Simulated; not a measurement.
# O8Ga4Li4, r2SCAN: a self-consistent calculation at fixed positions

Program: an electronic-structure code (development build), plane waves with its own PAW datasets. The cell is a slab in vacuum. It was generated, and needn't be a real material.

## Input

Lengths are in Å, energies in eV and positions fractional. Keys for the starting density, mixing and convergence are left out.

```yaml
crystal:
  lattice:
    - [5.041812, 0.0, 0.0]
    - [0.914945, 5.105711, 0.0]
    - [0.0, 0.0, 12.47044]
  atoms:
    - { symbol: O, position: [0.226441, 0.335086, 0.42623] }
    - { symbol: O, position: [0.704437, 0.562886, 0.09434] }
    - { symbol: O, position: [0.191572, 0.510065, 0.223208] }
    - { symbol: O, position: [0.680101, 0.371422, 0.323167] }
    - { symbol: O, position: [0.471146, 0.143319, 0.077755] }
    - { symbol: O, position: [0.922939, 0.138462, 0.191686] }
    - { symbol: O, position: [0.450441, 0.982969, 0.271579] }
    - { symbol: O, position: [0.00655, 0.929655, 0.367945] }
    - { symbol: Ga, position: [0.021165, 0.426635, 0.083225] }
    - { symbol: Ga, position: [0.557855, 0.308714, 0.203277] }
    - { symbol: Ga, position: [0.098682, 0.163013, 0.308121] }
    - { symbol: Ga, position: [0.596412, 0.435924, 0.000652] }
    - { symbol: Li, position: [0.852515, 0.96251, 0.045544] }
    - { symbol: Li, position: [0.32961, 0.850891, 0.182773] }
    - { symbol: Li, position: [0.834089, 0.794688, 0.239484] }
    - { symbol: Li, position: [0.347047, 0.660297, 0.338557] }
kpoints:
  mp_grid: { grid: [4, 4, 1], shift: [0.0, 0.5, 0.0] }
magnetization:
  spin_polarized: false
scf:
  occupations: { method: fermi_dirac }
  lower_state_search: "off"
hamiltonian:
  pseudopotentials: { kind: paw }
  xc: r2scan
basis:
  ecutwfc: 500
```

## Result

- Free energy: -20519.6913 eV per cell, -1282.4807 eV per atom (its zero depends on the PAW datasets)
- Energy extrapolated to zero smearing: -20519.4979 eV per cell
- Valence electrons: 112
- k-points at the start of the run: 8
- Spin: not polarised

Electrons near each atom are the smooth valence density's integral over a sphere (radii in Å: O 0.95, Ga 1.40, Li 1.40). The spheres may overlap, only waves up to 11 Å⁻¹ are summed, and the values aren't ionic charges.

| Atom | Electrons |
|---|---|
| O 1 | 5.35 |
| O 2 | 6.25 |
| O 3 | 5.75 |
| O 4 | 5.69 |
| O 5 | 5.72 |
| O 6 | 5.91 |
| O 7 | 5.83 |
| O 8 | 5.77 |
| Ga 9 | 13.18 |
| Ga 10 | 13.97 |
| Ga 11 | 14.73 |
| Ga 12 | 13.85 |
| Li 13 | 2.89 |
| Li 14 | 4.98 |
| Li 15 | 3.38 |
| Li 16 | 3.68 |

Long-wave Fourier components of the smooth valence density, as its integral over the cell times exp(-iG·r), in electrons:

| h k l | d, Å | Re | Im |
|---|---|---|---|
| 0 0 1 | 12.470 | 25.4 | -74.5 |
| 0 0 2 | 6.235 | -14.3 | -9.51 |
| 0 1 0 | 5.106 | -14.9 | -34.2 |
| 1 0 0 | 4.963 | -0.91 | 1.55 |
| 0 1 1 | 4.725 | -41.5 | -6.54 |
| 0 1 -1 | 4.725 | 3.54 | -7.67 |
| 1 0 1 | 4.611 | -14.4 | 13.1 |
| 1 0 -1 | 4.611 | -6.90 | 19.9 |
| 0 0 3 | 4.157 | 15.4 | -3.86 |
| 0 1 2 | 3.950 | -19.8 | 16.9 |
| 0 1 -2 | 3.950 | -13.3 | -8.26 |
| 1 1 0 | 3.921 | 7.62 | -4.96 |
| 1 0 2 | 3.883 | 7.97 | 13.4 |
| 1 0 -2 | 3.883 | -13.5 | 2.45 |

This state isn't known to be the ground state.
